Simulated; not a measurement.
# BiNa, r2SCAN: a self-consistent calculation at fixed positions

Program: an electronic-structure code (development build), plane waves with its own PAW datasets. The cell is a known structure type with other elements put in, at an estimated volume. It was generated, and needn't be a real material.

## Input

Lengths are in Å, energies in eV and positions fractional. Keys for the starting density, mixing and convergence are left out.

```yaml
crystal:
  lattice:
    - [3.757141, 0.0, 0.0]
    - [0.0, 3.757141, 0.0]
    - [0.0, 0.0, 3.757141]
  atoms:
    - { symbol: Bi, position: [0.0, 0.0, 0.0] }
    - { symbol: Na, position: [0.5, 0.5, 0.5] }
kpoints:
  mp_grid: { grid: [5, 5, 5], shift: [0.5, 0.5, 0.5] }
magnetization:
  spin_polarized: false
scf:
  occupations: { method: fermi_dirac }
  lower_state_search: "off"
hamiltonian:
  pseudopotentials: { kind: paw }
  xc: r2scan
basis:
  ecutwfc: 500
```

## Result

- Free energy: -13900.2725 eV per cell, -6950.1363 eV per atom (its zero depends on the PAW datasets)
- Energy extrapolated to zero smearing: -13900.2573 eV per cell
- Valence electrons: 24
- k-points at the start of the run: 10
- Spin: not polarised

Electrons near each atom are the smooth valence density's integral over a sphere (radii in Å: Bi 1.40, Na 1.40). The spheres may overlap, only waves up to 11 Å⁻¹ are summed, and the values aren't ionic charges.

| Atom | Electrons |
|---|---|
| Bi 1 | 12.83 |
| Na 2 | 8.32 |

Long-wave Fourier components of the smooth valence density, as the integral over the cell of the density times exp(-iG·r), in electrons:

| h k l | d, Å | Re | Im |
|---|---|---|---|
| 0 0 1 | 3.757 | 2.54 | 0.00 |
| 0 1 0 | 3.757 | 2.54 | 0.00 |
| 1 0 0 | 3.757 | 2.54 | 0.00 |
| 0 1 1 | 2.657 | 13.1 | 0.00 |
| 0 1 -1 | 2.657 | 13.1 | 0.00 |
| 1 0 1 | 2.657 | 13.1 | 0.00 |
| 1 0 -1 | 2.657 | 13.1 | 0.00 |
| 1 1 0 | 2.657 | 13.1 | 0.00 |
| 1 -1 0 | 2.657 | 13.1 | 0.00 |
| 1 1 1 | 2.169 | -0.66 | 0.00 |
| 1 1 -1 | 2.169 | -0.66 | 0.00 |
| 1 -1 1 | 2.169 | -0.66 | 0.00 |
| 1 -1 -1 | 2.169 | -0.66 | 0.00 |
| 0 0 2 | 1.879 | 8.96 | 0.00 |

This state isn't known to be the ground state.
